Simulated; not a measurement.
# La4Zn2Se8, r2SCAN: a self-consistent calculation at fixed positions

Program: an electronic-structure code (development build), plane waves with its own PAW datasets. The cell is a known structure type with other elements put in, then strained and with its atoms displaced. It was generated, and needn't be a real material.

## Input

Lengths are in Å, energies in eV and positions fractional. Keys for the starting density, mixing and convergence are left out.

```yaml
crystal:
  lattice:
    - [-6.344009, -0.029764, -0.075627]
    - [-0.029566, -6.371163, 0.072125]
    - [0.106764, 3.097272, 7.503993]
  atoms:
    - { symbol: La, position: [0.000723, 0.368678, 0.726306] }
    - { symbol: La, position: [0.513585, 0.886612, 0.730859] }
    - { symbol: La, position: [0.507222, 0.150375, 0.311313] }
    - { symbol: La, position: [0.999999, 0.630259, 0.270247] }
    - { symbol: Zn, position: [0.016801, 0.012805, 0.001887] }
    - { symbol: Zn, position: [0.471994, 0.516101, 0.012575] }
    - { symbol: Se, position: [0.73908, 0.763123, 0.005811] }
    - { symbol: Se, position: [0.276566, 0.711021, 0.95421] }
    - { symbol: Se, position: [0.245357, 0.263293, 0.989135] }
    - { symbol: Se, position: [0.744843, 0.240364, 0.030081] }
    - { symbol: Se, position: [0.021012, 0.194052, 0.37865] }
    - { symbol: Se, position: [0.459286, 0.680596, 0.380159] }
    - { symbol: Se, position: [0.532231, 0.336813, 0.654029] }
    - { symbol: Se, position: [0.953215, 0.846337, 0.63525] }
kpoints:
  mp_grid: { grid: [3, 3, 3], shift: [0.0, 0.0, 0.5] }
magnetization:
  spin_polarized: false
scf:
  occupations: { method: fermi_dirac, width: 0.014 }
  lower_state_search: "off"
hamiltonian:
  pseudopotentials: { kind: paw }
  xc: r2scan
basis:
  ecutwfc: 500
```

## Result

- Free energy: -75552.7658 eV per cell, -5396.6261 eV per atom (its zero depends on the PAW datasets)
- Energy extrapolated to zero smearing: -75552.7650 eV per cell
- Valence electrons: 196
- k-points at the start of the run: 14
- Spin: not polarised

Electrons near each atom are the smooth valence density's integral over a sphere (radii in Å: La 1.40, Zn 1.40, Se 1.40). The spheres may overlap, only waves up to 11 Å⁻¹ are summed, and the values aren't ionic charges.

| Atom | Electrons |
|---|---|
| La 1 | 8.29 |
| La 2 | 8.30 |
| La 3 | 8.23 |
| La 4 | 8.20 |
| Zn 5 | 11.85 |
| Zn 6 | 12.55 |
| Se 7 | 15.41 |
| Se 8 | 15.85 |
| Se 9 | 15.67 |
| Se 10 | 15.50 |
| Se 11 | 15.24 |
| Se 12 | 15.26 |
| Se 13 | 15.32 |
| Se 14 | 15.22 |

Long-wave Fourier components of the smooth valence density, as its integral over the cell times exp(-iG·r), in electrons:

| h k l | d, Å | Re | Im |
|---|---|---|---|
| 0 0 1 | 7.537 | 34.1 | 4.53 |
| 1 0 0 | 6.342 | -3.27 | -0.21 |
| 0 1 0 | 5.917 | -3.15 | -2.42 |
| 0 1 -1 | 5.819 | 0.09 | -1.03 |
| 1 0 -1 | 4.912 | -1.16 | -1.07 |
| 1 0 1 | 4.796 | -4.12 | -4.67 |
| 1 -1 0 | 4.327 | 26.3 | 15.3 |
| 1 1 -1 | 4.327 | 21.1 | 2.75 |
| 1 1 0 | 4.325 | 26.3 | 2.83 |
| 1 -1 1 | 4.249 | 22.1 | 10.5 |
| 0 1 1 | 3.990 | -6.71 | 1.98 |
| 0 1 -2 | 3.901 | 6.55 | 2.67 |
| 0 0 2 | 3.768 | 41.1 | 4.39 |
| 1 -1 -1 | 3.398 | -7.43 | 3.09 |

This state isn't known to be the ground state.
